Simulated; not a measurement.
# Cs2FeSb6Na, PBE: a self-consistent calculation at fixed positions

Program: an electronic-structure code (development build), plane waves with its own PAW datasets. The cell is a known structure type with other elements put in, then strained and with its atoms displaced. It was generated, and needn't be a real material.

## Input

Lengths are in Å, energies in eV and positions fractional. Keys for the starting density, mixing and convergence are left out.

```yaml
crystal:
  lattice:
    - [-0.026575, 4.96982, 4.97048]
    - [5.037972, 0.028457, 4.915448]
    - [5.068321, 4.945136, -0.001892]
  atoms:
    - { symbol: Cs, position: [0.229724, 0.269326, 0.249665] }
    - { symbol: Cs, position: [0.749107, 0.742604, 0.722904] }
    - { symbol: Fe, position: [0.030695, 0.975232, 0.99241] }
    - { symbol: Sb, position: [0.754557, 0.208195, 0.240397] }
    - { symbol: Sb, position: [0.249388, 0.766427, 0.230221] }
    - { symbol: Sb, position: [0.256066, 0.748217, 0.760179] }
    - { symbol: Sb, position: [0.773814, 0.17691, 0.844492] }
    - { symbol: Sb, position: [0.244496, 0.241097, 0.721972] }
    - { symbol: Sb, position: [0.748738, 0.817966, 0.188337] }
    - { symbol: Na, position: [0.535983, 0.469636, 0.483061] }
kpoints:
  mp_grid: { grid: [3, 3, 3], shift: [0.5, 0.0, 0.5] }
magnetization:
  spin_polarized: false
scf:
  occupations: { method: fermi_dirac }
  lower_state_search: "off"
hamiltonian:
  pseudopotentials: { kind: paw }
  xc: pbe
basis:
  ecutwfc: 420
```

## Result

- Free energy: -56208.4308 eV per cell, -5620.8431 eV per atom (its zero depends on the PAW datasets)
- Energy extrapolated to zero smearing: -56208.3316 eV per cell
- Valence electrons: 133
- k-points at the start of the run: 14
- Spin: not polarised

Electrons near each atom are the smooth valence density's integral over a sphere (radii in Å: Cs 1.40, Fe 1.40, Sb 1.40, Na 1.40). The spheres may overlap, only waves up to 11 Å⁻¹ are summed, and the values aren't ionic charges.

| Atom | Electrons |
|---|---|
| Cs 1 | 6.80 |
| Cs 2 | 6.78 |
| Fe 3 | 17.50 |
| Sb 4 | 13.26 |
| Sb 5 | 13.23 |
| Sb 6 | 13.20 |
| Sb 7 | 13.75 |
| Sb 8 | 13.21 |
| Sb 9 | 13.51 |
| Na 10 | 8.76 |

Long-wave Fourier components of the smooth valence density, as its integral over the cell times exp(-iG·r), in electrons:

| h k l | d, Å | Re | Im |
|---|---|---|---|
| 1 0 0 | 5.796 | 9.29 | -1.13 |
| 0 0 1 | 5.756 | 18.2 | -1.62 |
| 1 1 1 | 5.755 | 20.3 | 0.14 |
| 0 1 0 | 5.710 | 21.3 | 1.29 |
| 0 1 1 | 5.066 | 34.2 | 2.28 |
| 1 1 0 | 4.944 | 34.4 | 7.63 |
| 1 0 1 | 4.943 | 36.3 | 8.15 |
| 1 0 -1 | 3.558 | 6.50 | 3.49 |
| 1 1 2 | 3.539 | 10.0 | 15.7 |
| 1 -1 0 | 3.537 | 7.39 | 5.73 |
| 1 2 1 | 3.518 | 9.78 | 2.27 |
| 2 1 1 | 3.514 | 7.98 | 0.63 |
| 0 1 -1 | 3.477 | 15.4 | 5.74 |
| 1 -1 -1 | 3.053 | -1.77 | -0.51 |

This state isn't known to be the ground state.
